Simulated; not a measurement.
# Cu2Ba2Te5Y2, r2SCAN with spin-orbit coupling: a self-consistent calculation at fixed positions

Program: an electronic-structure code (development build), plane waves with its own PAW datasets. The cell is a crystal's, with a point defect. It was generated, and needn't be a real material.

## Input

Lengths are in Å, energies in eV and positions fractional. Keys for the starting density, mixing and convergence are left out.

```yaml
crystal:
  lattice:
    - [4.498705, 0.013293, -0.011359]
    - [2.227143, -7.511136, -0.01888]
    - [0.029131, -0.020263, -11.663172]
  atoms:
    - { symbol: Cu, position: [0.480385, 0.067259, 0.746918] }
    - { symbol: Cu, position: [0.544768, 0.943843, 0.249975] }
    - { symbol: Ba, position: [0.75715, 0.504739, 0.743879] }
    - { symbol: Ba, position: [0.252133, 0.498727, 0.248219] }
    - { symbol: Te, position: [0.344037, 0.277408, 0.945828] }
    - { symbol: Te, position: [0.645119, 0.7198, 0.444736] }
    - { symbol: Te, position: [0.614935, 0.716638, 0.063231] }
    - { symbol: Te, position: [0.372058, 0.277601, 0.555685] }
    - { symbol: "Y", position: [0.006538, 0.005684, 0.995287] }
    - { symbol: "Y", position: [0.99879, 0.002751, 0.502715] }
    - { symbol: Te, position: [0.080181, 0.863341, 0.746269] }
kpoints:
  mp_grid: { grid: [4, 3, 2], shift: [0.0, 0.0, 0.5] }
magnetization:
  noncollinear: true
  spin_orbit: true
scf:
  occupations: { method: fermi_dirac }
hamiltonian:
  pseudopotentials: { kind: paw_fr }
  xc: r2scan
basis:
  ecutwfc: 500
```

## Result

- Free energy: -67801.5588 eV per cell, -6163.7781 eV per atom (its zero depends on the PAW datasets)
- Energy extrapolated to zero smearing: -67801.5226 eV per cell
- Valence electrons: 160
- k-points at the start of the run: 12
- Spin: spinor wavefunctions, with every site's spin moment under 0.01 μB

Electrons near each atom are the smooth valence density's integral over a sphere (radii in Å: Cu 1.40, Ba 1.40, Te 1.40, Y 1.40). The spheres may overlap, only waves up to 11 Å⁻¹ are summed, and the values aren't ionic charges.

| Atom | Electrons |
|---|---|
| Cu 1 | 18.31 |
| Cu 2 | 18.11 |
| Ba 3 | 7.30 |
| Ba 4 | 7.29 |
| Te 5 | 14.19 |
| Te 6 | 14.17 |
| Te 7 | 14.18 |
| Te 8 | 14.21 |
| Y 9 | 8.67 |
| Y 10 | 8.68 |
| Te 11 | 14.25 |

Long-wave Fourier components of the smooth valence density, as its integral over the cell times exp(-iG·r), in electrons:

| h k l | d, Å | Re | Im |
|---|---|---|---|
| 0 0 1 | 11.663 | -1.20 | 15.0 |
| 0 1 0 | 7.518 | 35.0 | 9.42 |
| 0 1 1 | 6.329 | 21.4 | 8.71 |
| 0 1 -1 | 6.309 | -22.4 | -9.96 |
| 0 0 2 | 5.832 | -4.58 | -3.05 |
| 0 1 2 | 4.616 | -18.8 | -9.65 |
| 0 1 -2 | 4.600 | -20.6 | -10.0 |
| 1 0 0 | 4.317 | -39.0 | -4.76 |
| 1 1 0 | 4.303 | -36.9 | 5.85 |
| 1 0 1 | 4.053 | 14.4 | 7.99 |
| 1 1 1 | 4.045 | -12.0 | 8.37 |
| 1 0 -1 | 4.043 | -14.0 | -14.5 |
| 1 1 -1 | 4.029 | 13.1 | -14.0 |
| 0 0 3 | 3.888 | 0.84 | -11.0 |

This state isn't known to be the ground state.
